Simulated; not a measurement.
# V2Cr2O8, a composed functional: a self-consistent calculation at fixed positions

Program: an electronic-structure code (development build), plane waves with its own PAW datasets. The cell is a known structure type with other elements put in, at an estimated volume. It was generated, and needn't be a real material.

## Input

Lengths are in Å, energies in eV and positions fractional. Keys for the starting density, mixing and convergence are left out.

```yaml
crystal:
  lattice:
    - [4.6535955, 0.0, 0.0]
    - [0.0, 5.68376505, 0.0]
    - [-0.02632832, 0.0, 4.84965441]
  atoms:
    - { symbol: V, position: [0.0, 0.8119, 0.25] }
    - { symbol: V, position: [0.0, 0.1881, 0.75] }
    - { symbol: Cr, position: [0.5, 0.69182, 0.75] }
    - { symbol: Cr, position: [0.5, 0.30818, 0.25] }
    - { symbol: O, position: [0.2538, 0.6236, 0.4014] }
    - { symbol: O, position: [0.7462, 0.6236, 0.0986] }
    - { symbol: O, position: [0.7462, 0.3764, 0.5986] }
    - { symbol: O, position: [0.2538, 0.3764, 0.9014] }
    - { symbol: O, position: [0.7835, 0.895, 0.5603] }
    - { symbol: O, position: [0.2165, 0.895, 0.9397] }
    - { symbol: O, position: [0.2165, 0.105, 0.4397] }
    - { symbol: O, position: [0.7835, 0.105, 0.0603] }
kpoints:
  mp_grid: { grid: [4, 3, 4], shift: [0.5, 0.5, 0.5] }
magnetization:
  spin_polarized: false
scf:
  occupations: { method: gaussian, width: 0.2752 }
  lower_state_search: "off"
hamiltonian:
  pseudopotentials: { kind: paw }
  xc: { exchange: { slater: 0.65, b88: 0.35 }, correlation: lyp }
basis:
  ecutwfc: 420
```

## Result

- Free energy: -16835.8862 eV per cell, -1402.9905 eV per atom (its zero depends on the PAW datasets)
- Energy extrapolated to zero smearing: -16835.5801 eV per cell
- Valence electrons: 102
- k-points at the start of the run: 16
- Spin: not polarised

Electrons near each atom are the smooth valence density's integral over a sphere (radii in Å: V 1.40, Cr 1.40, O 0.95). The spheres may overlap, only waves up to 11 Å⁻¹ are summed, and the values aren't ionic charges.

| Atom | Electrons |
|---|---|
| V 1 | 13.85 |
| V 2 | 13.85 |
| Cr 3 | 13.41 |
| Cr 4 | 13.41 |
| O 5 | 5.64 |
| O 6 | 5.64 |
| O 7 | 5.64 |
| O 8 | 5.64 |
| O 9 | 5.63 |
| O 10 | 5.63 |
| O 11 | 5.63 |
| O 12 | 5.63 |

Long-wave Fourier components of the smooth valence density, as the integral over the cell of the density times exp(-iG·r), in electrons:

| h k l | d, Å | Re | Im |
|---|---|---|---|
| 0 1 0 | 5.684 | 1.47 | 0.00 |
| 1 0 0 | 4.654 | 1.81 | 0.00 |
| 0 1 1 | 3.689 | 1.39 | 0.00 |
| 0 1 -1 | 3.689 | -1.39 | 0.00 |
| 1 1 0 | 3.601 | 17.6 | 0.00 |
| 1 -1 0 | 3.601 | 17.6 | 0.00 |
| 1 1 -1 | 2.897 | -30.7 | 0.00 |
| 1 -1 -1 | 2.897 | 30.7 | 0.00 |
| 1 1 1 | 2.885 | 30.2 | 0.00 |
| 1 -1 1 | 2.885 | -30.2 | 0.00 |
| 0 2 0 | 2.842 | -20.0 | 0.00 |
| 0 2 1 | 2.452 | 6.25 | 0.00 |
| 0 2 -1 | 2.452 | -6.25 | 0.00 |
| 1 2 0 | 2.425 | 2.70 | 0.00 |

This state isn't known to be the ground state. Spin polarisation was switched off, and a magnetic state may lie much lower.
